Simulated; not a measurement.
# OsTi, a composed functional: a self-consistent calculation at fixed positions

Program: an electronic-structure code (development build), plane waves with its own PAW datasets. The cell is a known structure type with other elements put in, then strained and with its atoms displaced. It was generated, and needn't be a real material.

## Input

Lengths are in Å, energies in eV and positions fractional. Keys for the starting density, mixing and convergence are left out.

```yaml
crystal:
  lattice:
    - [2.80594, 0.024229, -0.00055]
    - [0.024229, 2.906823, -0.080025]
    - [-0.000648, -0.094278, 3.326952]
  atoms:
    - { symbol: Os, position: [0.010919, 0.02683, 0.019472] }
    - { symbol: Ti, position: [0.507306, 0.488666, 0.487937] }
kpoints:
  mp_grid: { grid: [6, 6, 5], shift: [0.5, 0.5, 0.5] }
magnetization:
  spin_polarized: false
scf:
  occupations: { method: methfessel_paxton, width: 0.0115 }
  lower_state_search: "off"
hamiltonian:
  pseudopotentials: { kind: paw }
  xc:
    exchange: { pbe: { weight: 1.0, kappa: 0.464, mu: 0.1339 } }
    correlation: lda
basis:
  ecutwfc: 420
```

## Result

- Free energy: -13828.4378 eV per cell, -6914.2189 eV per atom (its zero depends on the PAW datasets)
- Energy extrapolated to zero smearing: -13828.4378 eV per cell
- Valence electrons: 28
- k-points at the start of the run: 90
- Spin: not polarised

Electrons near each atom are the smooth valence density's integral over a sphere (radii in Å: Os 1.40, Ti 1.40). The spheres may overlap, only waves up to 11 Å⁻¹ are summed, and the values aren't ionic charges.

| Atom | Electrons |
|---|---|
| Os 1 | 15.28 |
| Ti 2 | 11.69 |

Long-wave Fourier components of the smooth valence density, as its integral over the cell times exp(-iG·r), in electrons:

| h k l | d, Å | Re | Im |
|---|---|---|---|
| 0 0 1 | 3.323 | 2.08 | -1.86 |
| 0 1 0 | 2.903 | 1.55 | -2.03 |
| 1 0 0 | 2.806 | 1.51 | -0.27 |
| 0 1 -1 | 2.249 | 11.8 | -0.31 |
| 1 0 1 | 2.144 | 10.9 | -0.94 |
| 1 0 -1 | 2.143 | 11.0 | -0.32 |
| 0 1 1 | 2.128 | 10.6 | -0.88 |
| 1 1 0 | 2.035 | 10.1 | -1.12 |
| 1 -1 0 | 2.001 | 9.86 | -0.05 |
| 1 1 -1 | 1.766 | -0.14 | -0.24 |
| 1 -1 1 | 1.744 | -0.15 | 0.08 |
| 1 1 1 | 1.706 | -0.42 | -1.64 |
| 1 -1 -1 | 1.685 | -0.26 | 1.47 |
| 0 0 2 | 1.661 | 6.78 | -0.26 |

This state isn't known to be the ground state.
